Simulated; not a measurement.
# Rh8La4, r2SCAN: a self-consistent calculation at fixed positions

Program: an electronic-structure code (development build), plane waves with its own PAW datasets. The cell is a known structure type with other elements put in, at an estimated volume. It was generated, and needn't be a real material.

## Input

Lengths are in Å, energies in eV and positions fractional. Keys for the starting density, mixing and convergence are left out.

```yaml
crystal:
  lattice:
    - [5.456727, 0.0, 0.0]
    - [-2.728363, 4.725665, 0.0]
    - [0.0, 0.0, 9.066845]
  atoms:
    - { symbol: Rh, position: [0.0, 0.0, 0.0] }
    - { symbol: Rh, position: [0.0, 0.0, 0.5] }
    - { symbol: Rh, position: [0.833, 0.666, 0.25] }
    - { symbol: Rh, position: [0.167, 0.833, 0.75] }
    - { symbol: Rh, position: [0.334, 0.167, 0.25] }
    - { symbol: Rh, position: [0.167, 0.334, 0.75] }
    - { symbol: Rh, position: [0.833, 0.167, 0.25] }
    - { symbol: Rh, position: [0.666, 0.833, 0.75] }
    - { symbol: La, position: [0.3333, 0.6667, 0.063] }
    - { symbol: La, position: [0.6666, 0.3333, 0.563] }
    - { symbol: La, position: [0.3333, 0.6667, 0.437] }
    - { symbol: La, position: [0.6667, 0.3334, 0.937] }
kpoints:
  mp_grid: { grid: [4, 4, 2], shift: [0.0, 0.0, 0.5] }
magnetization:
  spin_polarized: false
scf:
  occupations: { method: fermi_dirac }
  lower_state_search: "off"
hamiltonian:
  pseudopotentials: { kind: paw }
  xc: r2scan
basis:
  ecutwfc: 500
```

## Result

- Free energy: -76388.7838 eV per cell, -6365.7320 eV per atom (its zero depends on the PAW datasets)
- Energy extrapolated to zero smearing: -76388.6474 eV per cell
- Valence electrons: 180
- k-points at the start of the run: 10
- Spin: not polarised

Electrons near each atom are the smooth valence density's integral over a sphere (radii in Å: Rh 1.40, La 1.40). The spheres may overlap, only waves up to 11 Å⁻¹ are summed, and the values aren't ionic charges.

| Atom | Electrons |
|---|---|
| Rh 1 | 16.27 |
| Rh 2 | 16.27 |
| Rh 3 | 16.30 |
| Rh 4 | 16.30 |
| Rh 5 | 16.30 |
| Rh 6 | 16.30 |
| Rh 7 | 16.30 |
| Rh 8 | 16.30 |
| La 9 | 8.31 |
| La 10 | 8.31 |
| La 11 | 8.31 |
| La 12 | 8.31 |

Long-wave Fourier components of the smooth valence density, as the integral over the cell of the density times exp(-iG·r), in electrons:

| h k l | d, Å | Re | Im |
|---|---|---|---|
| 1 0 0 | 4.726 | 27.8 | 0.00 |
| 0 1 0 | 4.726 | 27.8 | 0.00 |
| 1 -1 0 | 4.726 | 27.8 | 0.00 |
| 0 0 2 | 4.533 | -36.3 | 0.00 |
| 1 0 1 | 4.191 | 14.9 | 0.00 |
| 1 0 -1 | 4.191 | -14.9 | 0.00 |
| 0 1 1 | 4.191 | -14.9 | 0.00 |
| 0 1 -1 | 4.191 | 14.9 | 0.00 |
| 1 -1 1 | 4.191 | -14.9 | 0.00 |
| 1 -1 -1 | 4.191 | 14.9 | 0.00 |
| 1 0 2 | 3.272 | 5.35 | 0.00 |
| 1 0 -2 | 3.272 | 5.35 | 0.00 |
| 0 1 2 | 3.272 | 5.35 | 0.00 |
| 0 1 -2 | 3.272 | 5.35 | 0.00 |

This state isn't known to be the ground state.
